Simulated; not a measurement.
# Ce3Si4Ca4, PBE: a self-consistent calculation at fixed positions

Program: an electronic-structure code (development build), plane waves with its own PAW datasets. The cell is a known structure type with other elements put in, then strained and with its atoms displaced. It was generated, and needn't be a real material.

## Input

Lengths are in Å, energies in eV and positions fractional. Keys for the starting density, mixing and convergence are left out.

```yaml
crystal:
  lattice:
    - [0.091267, 7.255844, -0.099381]
    - [4.799852, 0.059272, -0.044926]
    - [2.520174, 3.764753, -8.201282]
  atoms:
    - { symbol: Ce, position: [0.988336, 0.015745, 0.01059] }
    - { symbol: Ce, position: [0.362921, 0.866537, 0.273535] }
    - { symbol: Ce, position: [0.631784, 0.136536, 0.725767] }
    - { symbol: Si, position: [0.694261, 0.497457, 0.993012] }
    - { symbol: Si, position: [0.324123, 0.493274, 0.989009] }
    - { symbol: Si, position: [0.201604, 0.20261, 0.574365] }
    - { symbol: Si, position: [0.778269, 0.78264, 0.415129] }
    - { symbol: Ca, position: [0.638672, 0.321027, 0.345358] }
    - { symbol: Ca, position: [0.013824, 0.346962, 0.340578] }
    - { symbol: Ca, position: [0.354911, 0.654957, 0.665875] }
    - { symbol: Ca, position: [0.973715, 0.661845, 0.650994] }
kpoints:
  mp_grid: { grid: [3, 4, 3], shift: [0.5, 0.5, 0.0] }
magnetization:
  spin_polarized: false
scf:
  occupations: { method: fermi_dirac }
  lower_state_search: "off"
hamiltonian:
  pseudopotentials: { kind: paw }
  xc: pbe
basis:
  ecutwfc: 420
```

## Result

- Free energy: -29538.6721 eV per cell, -2685.3338 eV per atom (its zero depends on the PAW datasets)
- Energy extrapolated to zero smearing: -29538.1470 eV per cell
- Valence electrons: 92
- k-points at the start of the run: 18
- Spin: not polarised

Electrons near each atom are the smooth valence density's integral over a sphere (radii in Å: Ce 1.40, Si 1.40, Ca 1.40). The spheres may overlap, only waves up to 11 Å⁻¹ are summed, and the values aren't ionic charges.

| Atom | Electrons |
|---|---|
| Ce 1 | 9.22 |
| Ce 2 | 9.30 |
| Ce 3 | 9.32 |
| Si 4 | 3.08 |
| Si 5 | 3.08 |
| Si 6 | 3.29 |
| Si 7 | 3.34 |
| Ca 8 | 8.72 |
| Ca 9 | 8.70 |
| Ca 10 | 8.68 |
| Ca 11 | 8.70 |

Long-wave Fourier components of the smooth valence density, as its integral over the cell times exp(-iG·r), in electrons:

| h k l | d, Å | Re | Im |
|---|---|---|---|
| 0 0 1 | 8.126 | -11.7 | -0.44 |
| 1 0 1 | 6.689 | 2.27 | -1.01 |
| 1 0 0 | 6.558 | 2.10 | 1.20 |
| 0 1 1 | 4.625 | 1.12 | -1.95 |
| 0 1 0 | 4.579 | -1.52 | -1.29 |
| 1 0 2 | 4.396 | 5.03 | -0.74 |
| 1 0 -1 | 4.286 | 3.12 | 0.97 |
| 0 0 2 | 4.063 | -10.8 | -0.16 |
| 1 1 1 | 4.048 | -10.3 | -0.54 |
| 1 -1 0 | 3.957 | -12.0 | 0.59 |
| 1 1 2 | 3.667 | 11.2 | -0.79 |
| 2 0 1 | 3.626 | 0.02 | 0.58 |
| 0 1 2 | 3.624 | 15.5 | -1.70 |
| 1 1 0 | 3.580 | 9.84 | 0.59 |

This state isn't known to be the ground state.
